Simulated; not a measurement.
# GdHg2, PBE: a self-consistent calculation at fixed positions

Program: an electronic-structure code (development build), plane waves with its own PAW datasets. The cell is a known structure type with other elements put in, then strained and with its atoms displaced. It was generated, and needn't be a real material.

## Input

Lengths are in Å, energies in eV and positions fractional. Keys for the starting density, mixing and convergence are left out.

```yaml
crystal:
  lattice:
    - [2.472252, 4.241902, -0.032218]
    - [-2.484589, 4.249026, 0.043846]
    - [-0.054857, 0.004842, 3.572561]
  atoms:
    - { symbol: Gd, position: [0.025829, 0.953494, 0.008911] }
    - { symbol: Hg, position: [0.341046, 0.26087, 0.478398] }
    - { symbol: Hg, position: [0.652263, 0.767609, 0.423825] }
kpoints:
  mp_grid: { grid: [4, 4, 5], shift: [0.5, 0.0, 0.0] }
magnetization:
  spin_polarized: false
scf:
  occupations: { method: fermi_dirac }
  lower_state_search: "off"
hamiltonian:
  pseudopotentials: { kind: paw }
  xc: pbe
basis:
  ecutwfc: 420
```

## Result

- Free energy: -36950.1969 eV per cell, -12316.7323 eV per atom (its zero depends on the PAW datasets)
- Energy extrapolated to zero smearing: -36949.7545 eV per cell
- Valence electrons: 58
- k-points at the start of the run: 40
- Spin: not polarised

Electrons near each atom are the smooth valence density's integral over a sphere (radii in Å: Gd 1.40, Hg 1.40). The spheres may overlap, only waves up to 11 Å⁻¹ are summed, and the values aren't ionic charges.

| Atom | Electrons |
|---|---|
| Gd 1 | 15.88 |
| Hg 2 | 19.10 |
| Hg 3 | 19.15 |

Long-wave Fourier components of the smooth valence density, as the integral over the cell of the density times exp(-iG·r), in electrons:

| h k l | d, Å | Re | Im |
|---|---|---|---|
| 0 1 0 | 4.285 | 13.4 | 3.82 |
| 1 0 0 | 4.274 | -4.30 | -2.54 |
| 1 1 0 | 4.245 | -13.0 | 3.54 |
| 0 0 1 | 3.571 | -14.7 | -9.16 |
| 0 1 1 | 2.782 | 13.0 | 3.04 |
| 1 0 -1 | 2.775 | 18.9 | -3.70 |
| 1 1 1 | 2.736 | 26.1 | 4.69 |
| 1 1 -1 | 2.729 | 29.1 | -5.96 |
| 1 0 1 | 2.707 | 24.3 | 3.00 |
| 0 1 -1 | 2.707 | 5.01 | 4.99 |
| 1 -1 0 | 2.478 | 24.6 | -2.03 |
| 1 2 0 | 2.461 | 18.5 | 1.92 |
| 2 1 0 | 2.455 | 27.4 | -1.16 |
| 0 2 0 | 2.143 | -10.6 | 7.16 |

This state isn't known to be the ground state. Spin polarisation was switched off, and a magnetic state may lie much lower.
